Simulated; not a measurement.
# P2Au6Se6, LDA: a self-consistent calculation at fixed positions

Program: an electronic-structure code (development build), plane waves with its own PAW datasets. The cell is a known structure type with other elements put in, at an estimated volume, with no exact symmetry. It was generated, and needn't be a real material.

## Input

Lengths are in Å, energies in eV and positions fractional. Keys for the starting density, mixing and convergence are left out.

```yaml
crystal:
  lattice:
    - [5.74605998, 3.27246946, 2.84470189]
    - [-5.56220164, 3.04170867, 2.74673713]
    - [-0.10791627, -6.42579217, 2.92040944]
  atoms:
    - { symbol: P, position: [0.979355, 0.96488, 0.967542] }
    - { symbol: P, position: [0.481024, 0.499484, 0.462487] }
    - { symbol: Au, position: [0.477963, 0.272351, 0.959081] }
    - { symbol: Au, position: [0.922527, 0.447813, 0.286976] }
    - { symbol: Au, position: [0.260894, 0.916561, 0.461196] }
    - { symbol: Au, position: [0.429452, 0.778991, 0.992261] }
    - { symbol: Au, position: [0.797161, 0.963555, 0.445332] }
    - { symbol: Au, position: [0.979726, 0.410724, 0.7748] }
    - { symbol: Se, position: [0.572084, 0.264293, 0.290602] }
    - { symbol: Se, position: [0.262757, 0.618185, 0.274565] }
    - { symbol: Se, position: [0.239001, 0.283013, 0.594697] }
    - { symbol: Se, position: [0.736653, 0.733165, 0.078645] }
    - { symbol: Se, position: [0.784706, 0.1332, 0.783753] }
    - { symbol: Se, position: [0.081091, 0.731317, 0.740439] }
kpoints:
  mp_grid: { grid: [3, 3, 3], shift: [0.5, 0.5, 0.0] }
magnetization:
  spin_polarized: false
scf:
  occupations: { method: cold, width: 0.0288 }
  lower_state_search: "off"
hamiltonian:
  pseudopotentials: { kind: paw }
  xc: lda
basis:
  ecutwfc: 420
```

## Result

- Free energy: -110936.1863 eV per cell, -7924.0133 eV per atom (its zero depends on the PAW datasets)
- Energy extrapolated to zero smearing: -110936.1863 eV per cell
- Valence electrons: 220
- k-points at the start of the run: 14
- Spin: not polarised

Electrons near each atom are the smooth valence density's integral over a sphere (radii in Å: P 1.39, Au 1.40, Se 1.40). The spheres may overlap, only waves up to 11 Å⁻¹ are summed, and the values aren't ionic charges.

| Atom | Electrons |
|---|---|
| P 1 | 4.30 |
| P 2 | 4.64 |
| Au 3 | 17.89 |
| Au 4 | 17.88 |
| Au 5 | 18.01 |
| Au 6 | 17.95 |
| Au 7 | 17.84 |
| Au 8 | 18.50 |
| Se 9 | 15.41 |
| Se 10 | 15.54 |
| Se 11 | 14.97 |
| Se 12 | 15.21 |
| Se 13 | 15.76 |
| Se 14 | 15.34 |

Long-wave Fourier components of the smooth valence density, as its integral over the cell times exp(-iG·r), in electrons:

| h k l | d, Å | Re | Im |
|---|---|---|---|
| 1 0 0 | 6.464 | 4.84 | -1.20 |
| 0 0 1 | 6.446 | -3.28 | -3.01 |
| 0 1 0 | 6.266 | -6.99 | -2.14 |
| 1 0 -1 | 5.659 | -33.7 | -7.80 |
| 1 -1 0 | 5.650 | -32.2 | 4.04 |
| 0 1 -1 | 5.461 | -30.5 | 0.51 |
| 1 -1 -1 | 4.279 | 7.45 | 0.92 |
| 1 -1 1 | 4.219 | -7.49 | -0.63 |
| 1 1 -1 | 4.125 | -1.06 | -2.23 |
| 1 0 1 | 3.929 | -17.2 | 40.7 |
| 0 1 1 | 3.906 | 0.71 | 21.3 |
| 1 1 0 | 3.850 | 1.71 | 19.7 |
| 2 -1 0 | 3.429 | -35.6 | 24.3 |
| 2 0 -1 | 3.405 | 33.0 | -8.33 |

This state isn't known to be the ground state.
